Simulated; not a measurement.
# I4F4O8, PBE: a self-consistent calculation at fixed positions

Program: an electronic-structure code (development build), plane waves with its own PAW datasets. The cell is strained, with displaced atoms. It was generated, and needn't be a real material.

## Input

Lengths are in Å, energies in eV and positions fractional. Keys for the starting density, mixing and convergence are left out.

```yaml
crystal:
  lattice:
    - [5.29306, 0.062161, -0.085834]
    - [0.064731, 5.609386, 0.041213]
    - [-0.121291, 0.055925, 7.48026]
  atoms:
    - { symbol: I, position: [0.200944, 0.60835, 0.173284] }
    - { symbol: I, position: [0.309436, 0.385446, 0.674251] }
    - { symbol: I, position: [0.7166, 0.897388, 0.841894] }
    - { symbol: I, position: [0.787089, 0.093825, 0.346903] }
    - { symbol: F, position: [0.383817, 0.347004, 0.085098] }
    - { symbol: F, position: [0.150985, 0.680895, 0.583384] }
    - { symbol: F, position: [0.866954, 0.187206, 0.896354] }
    - { symbol: F, position: [0.621145, 0.819862, 0.406966] }
    - { symbol: O, position: [0.959869, 0.442459, 0.227243] }
    - { symbol: O, position: [0.57342, 0.564436, 0.738352] }
    - { symbol: O, position: [0.428022, 0.033198, 0.767551] }
    - { symbol: O, position: [0.042941, 0.944157, 0.261877] }
    - { symbol: O, position: [0.116105, 0.675938, 0.923162] }
    - { symbol: O, position: [0.397333, 0.331849, 0.433665] }
    - { symbol: O, position: [0.608512, 0.843897, 0.047766] }
    - { symbol: O, position: [0.892518, 0.154334, 0.541823] }
kpoints:
  mp_grid: { grid: [4, 3, 3], shift: [0.5, 0.5, 0.0] }
magnetization:
  spin_polarized: false
scf:
  occupations: { method: fermi_dirac }
  lower_state_search: "off"
hamiltonian:
  pseudopotentials: { kind: paw }
  xc: pbe
basis:
  ecutwfc: 420
```

## Result

- Free energy: -37800.1988 eV per cell, -2362.5124 eV per atom (its zero depends on the PAW datasets)
- Energy extrapolated to zero smearing: -37800.1988 eV per cell
- Valence electrons: 144
- k-points at the start of the run: 18
- Spin: not polarised

Electrons near each atom are the smooth valence density's integral over a sphere (radii in Å: I 1.40, F 0.96, O 0.95). The spheres may overlap, only waves up to 11 Å⁻¹ are summed, and the values aren't ionic charges.

| Atom | Electrons |
|---|---|
| I 1 | 16.16 |
| I 2 | 15.64 |
| I 3 | 16.44 |
| I 4 | 16.97 |
| F 5 | 6.76 |
| F 6 | 6.72 |
| F 7 | 6.76 |
| F 8 | 6.77 |
| O 9 | 5.93 |
| O 10 | 5.79 |
| O 11 | 5.84 |
| O 12 | 5.90 |
| O 13 | 5.63 |
| O 14 | 5.65 |
| O 15 | 5.87 |
| O 16 | 6.03 |

Long-wave Fourier components of the smooth valence density, as the integral over the cell of the density times exp(-iG·r), in electrons:

| h k l | d, Å | Re | Im |
|---|---|---|---|
| 0 0 1 | 7.477 | -0.19 | 0.78 |
| 0 1 0 | 5.608 | 1.54 | 1.86 |
| 1 0 0 | 5.290 | -1.43 | 0.43 |
| 0 1 1 | 4.520 | -0.97 | 13.9 |
| 0 1 -1 | 4.453 | -2.50 | 12.5 |
| 1 0 -1 | 4.386 | 0.50 | 16.5 |
| 1 0 1 | 4.253 | 0.18 | -16.1 |
| 1 1 0 | 3.894 | 2.33 | 43.9 |
| 1 -1 0 | 3.803 | 0.83 | 41.9 |
| 0 0 2 | 3.738 | -16.9 | 5.48 |
| 1 1 -1 | 3.473 | -11.2 | 11.2 |
| 1 -1 -1 | 3.437 | -8.45 | -13.6 |
| 1 1 1 | 3.435 | -6.02 | -11.2 |
| 1 -1 1 | 3.344 | -4.71 | 12.3 |

This state isn't known to be the ground state.
